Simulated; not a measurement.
# Mg3Cl6O6H12, r2SCAN: a self-consistent calculation at fixed positions

Program: an electronic-structure code (development build), plane waves with its own PAW datasets. The cell is a slab in vacuum. It was generated, and needn't be a real material.

## Input

Lengths are in Å, energies in eV and positions fractional. Keys for the starting density, mixing and convergence are left out.

```yaml
crystal:
  lattice:
    - [5.327095, 0.0, 0.0]
    - [-0.48304, -6.589485, 0.0]
    - [0.0, 0.0, 25.02083438]
  atoms:
    - { symbol: Mg, position: [0.043795, 0.107853, 0.36825845] }
    - { symbol: Mg, position: [0.15163, 0.407134, 0.48170466] }
    - { symbol: Mg, position: [0.240688, 0.73419, 0.5940393] }
    - { symbol: Cl, position: [0.300924, 0.398388, 0.38311827] }
    - { symbol: Cl, position: [0.412488, 0.712628, 0.50062265] }
    - { symbol: Cl, position: [0.529707, 0.03234, 0.61671921] }
    - { symbol: Cl, position: [0.767408, 0.802989, 0.34466171] }
    - { symbol: Cl, position: [0.860656, 0.104705, 0.46407173] }
    - { symbol: Cl, position: [0.988207, 0.424705, 0.57096028] }
    - { symbol: O, position: [0.78004, 0.25922, 0.33971689] }
    - { symbol: O, position: [0.890915, 0.557034, 0.45553573] }
    - { symbol: O, position: [0.987247, 0.882456, 0.57323897] }
    - { symbol: O, position: [0.29395, 0.964089, 0.39680069] }
    - { symbol: O, position: [0.393461, 0.23948, 0.5087616] }
    - { symbol: O, position: [0.502069, 0.561361, 0.62620358] }
    - { symbol: H, position: [0.860285, 0.641977, 0.42301076] }
    - { symbol: H, position: [0.966078, 0.929922, 0.5366764] }
    - { symbol: H, position: [0.096977, 0.247255, 0.6494746] }
    - { symbol: H, position: [0.627473, 0.311163, 0.35558611] }
    - { symbol: H, position: [0.742934, 0.62508, 0.47337781] }
    - { symbol: H, position: [0.869918, 0.935432, 0.59257046] }
    - { symbol: H, position: [0.344754, 0.872115, 0.42810164] }
    - { symbol: H, position: [0.421045, 0.181236, 0.54654684] }
    - { symbol: H, position: [0.554045, 0.496121, 0.66028311] }
    - { symbol: H, position: [0.441507, 0.911629, 0.37481405] }
    - { symbol: H, position: [0.51812, 0.210385, 0.49102171] }
    - { symbol: H, position: [0.63615, 0.522909, 0.60359498] }
kpoints:
  mp_grid: { grid: [4, 3, 1], shift: [0.5, 0.5, 0.0] }
magnetization:
  spin_polarized: false
scf:
  occupations: { method: fermi_dirac, width: 0.0516 }
  lower_state_search: "off"
hamiltonian:
  pseudopotentials: { kind: paw }
  xc: r2scan
efield:
  axis: 3
  dipole_correction: true
basis:
  ecutwfc: 500
```

## Result

- Free energy: -15896.1391 eV per cell, -588.7459 eV per atom (its zero depends on the PAW datasets)
- Energy extrapolated to zero smearing: -15896.0817 eV per cell
- Valence electrons: 120
- k-points at the start of the run: 6
- Spin: not polarised

Electrons near each atom are the smooth valence density's integral over a sphere (radii in Å: Mg 1.40, Cl 1.28, O 0.95, H 0.66). The spheres may overlap, only waves up to 11 Å⁻¹ are summed, and the values aren't ionic charges.

| Atom | Electrons |
|---|---|
| Mg 1 | 9.74 |
| Mg 2 | 9.78 |
| Mg 3 | 9.62 |
| Cl 4 | 6.29 |
| Cl 5 | 6.32 |
| Cl 6 | 6.25 |
| Cl 7 | 6.16 |
| Cl 8 | 6.31 |
| Cl 9 | 6.26 |
| O 10 | 5.70 |
| O 11 | 6.00 |
| O 12 | 6.19 |
| O 13 | 5.98 |
| O 14 | 6.17 |
| O 15 | 6.03 |
| H 16 | 0.94 |
| H 17 | 1.00 |
| H 18 | 0.43 |
| H 19 | 1.01 |
| H 20 | 0.90 |
| H 21 | 1.31 |
| H 22 | 0.88 |
| H 23 | 0.88 |
| H 24 | 0.95 |
| H 25 | 0.88 |
| H 26 | 1.49 |
| H 27 | 1.07 |

Long-wave Fourier components of the smooth valence density, as its integral over the cell times exp(-iG·r), in electrons:

| h k l | d, Å | Re | Im |
|---|---|---|---|
| 0 0 1 | 25.021 | -97.8 | -9.68 |
| 0 0 2 | 12.510 | 46.0 | 9.07 |
| 0 0 3 | 8.340 | 3.22 | 1.55 |
| 0 1 0 | 6.590 | -0.74 | -3.86 |
| 0 1 1 | 6.372 | -8.59 | -3.66 |
| 0 1 -1 | 6.372 | 14.3 | 9.12 |
| 0 0 4 | 6.255 | -24.6 | -11.5 |
| 0 1 2 | 5.830 | 9.26 | 6.91 |
| 0 1 -2 | 5.830 | -24.9 | -8.59 |
| 1 0 0 | 5.313 | 8.90 | -12.1 |
| 1 0 1 | 5.197 | -2.54 | 3.47 |
| 1 0 -1 | 5.197 | -14.1 | 23.2 |
| 0 1 3 | 5.170 | -2.19 | -1.45 |
| 0 1 -3 | 5.170 | 26.6 | 3.99 |

This state isn't known to be the ground state.
